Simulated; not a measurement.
# Sb2Be2Fe2, PBE: a self-consistent calculation at fixed positions

Program: an electronic-structure code (development build), plane waves with its own PAW datasets. The cell is a known structure type with other elements put in, then strained and with its atoms displaced. It was generated, and needn't be a real material.

## Input

Lengths are in Å, energies in eV and positions fractional. Keys for the starting density, mixing and convergence are left out.

```yaml
crystal:
  lattice:
    - [3.776729, -0.046652, -0.059591]
    - [-1.928766, 3.345995, 0.085671]
    - [-0.134023, 0.145105, 8.718837]
  atoms:
    - { symbol: Sb, position: [0.363605, 0.699635, 0.229155] }
    - { symbol: Sb, position: [0.710681, 0.336535, 0.762944] }
    - { symbol: Be, position: [0.380416, 0.734816, 0.739684] }
    - { symbol: Be, position: [0.615899, 0.303155, 0.242074] }
    - { symbol: Fe, position: [0.966686, 0.964562, 0.997347] }
    - { symbol: Fe, position: [0.038038, 0.066153, 0.478656] }
kpoints:
  mp_grid: { grid: [6, 5, 2], shift: [0.0, 0.0, 0.5] }
magnetization:
  spin_polarized: false
scf:
  occupations: { method: fermi_dirac }
  lower_state_search: "off"
hamiltonian:
  pseudopotentials: { kind: paw }
  xc: pbe
basis:
  ecutwfc: 420
```

## Result

- Free energy: -22107.1548 eV per cell, -3684.5258 eV per atom (its zero depends on the PAW datasets)
- Energy extrapolated to zero smearing: -22106.9053 eV per cell
- Valence electrons: 66
- k-points at the start of the run: 30
- Spin: not polarised

Electrons near each atom are the smooth valence density's integral over a sphere (radii in Å: Sb 1.40, Be 1.31, Fe 1.40). The spheres may overlap, only waves up to 11 Å⁻¹ are summed, and the values aren't ionic charges.

| Atom | Electrons |
|---|---|
| Sb 1 | 13.44 |
| Sb 2 | 13.42 |
| Be 3 | 2.43 |
| Be 4 | 2.46 |
| Fe 5 | 15.13 |
| Fe 6 | 14.98 |

Long-wave Fourier components of the smooth valence density, as its integral over the cell times exp(-iG·r), in electrons:

| h k l | d, Å | Re | Im |
|---|---|---|---|
| 0 0 1 | 8.712 | 3.06 | -1.71 |
| 0 0 2 | 4.356 | 1.95 | 2.67 |
| 0 1 0 | 3.321 | 14.5 | -1.27 |
| 1 -1 0 | 3.316 | 11.4 | 3.27 |
| 1 0 0 | 3.249 | 13.6 | 1.69 |
| 1 -1 -1 | 3.144 | -14.3 | 1.55 |
| 0 1 1 | 3.137 | 14.6 | 4.74 |
| 0 1 -1 | 3.069 | -14.2 | 10.6 |
| 1 -1 1 | 3.055 | 12.4 | -4.98 |
| 1 0 -1 | 3.054 | 14.3 | 2.62 |
| 1 0 1 | 3.034 | -15.7 | 7.35 |
| 0 0 3 | 2.904 | -4.48 | -4.31 |
| 1 -1 -2 | 2.695 | 28.7 | -2.63 |
| 0 1 2 | 2.684 | 30.6 | 0.54 |

This state isn't known to be the ground state.
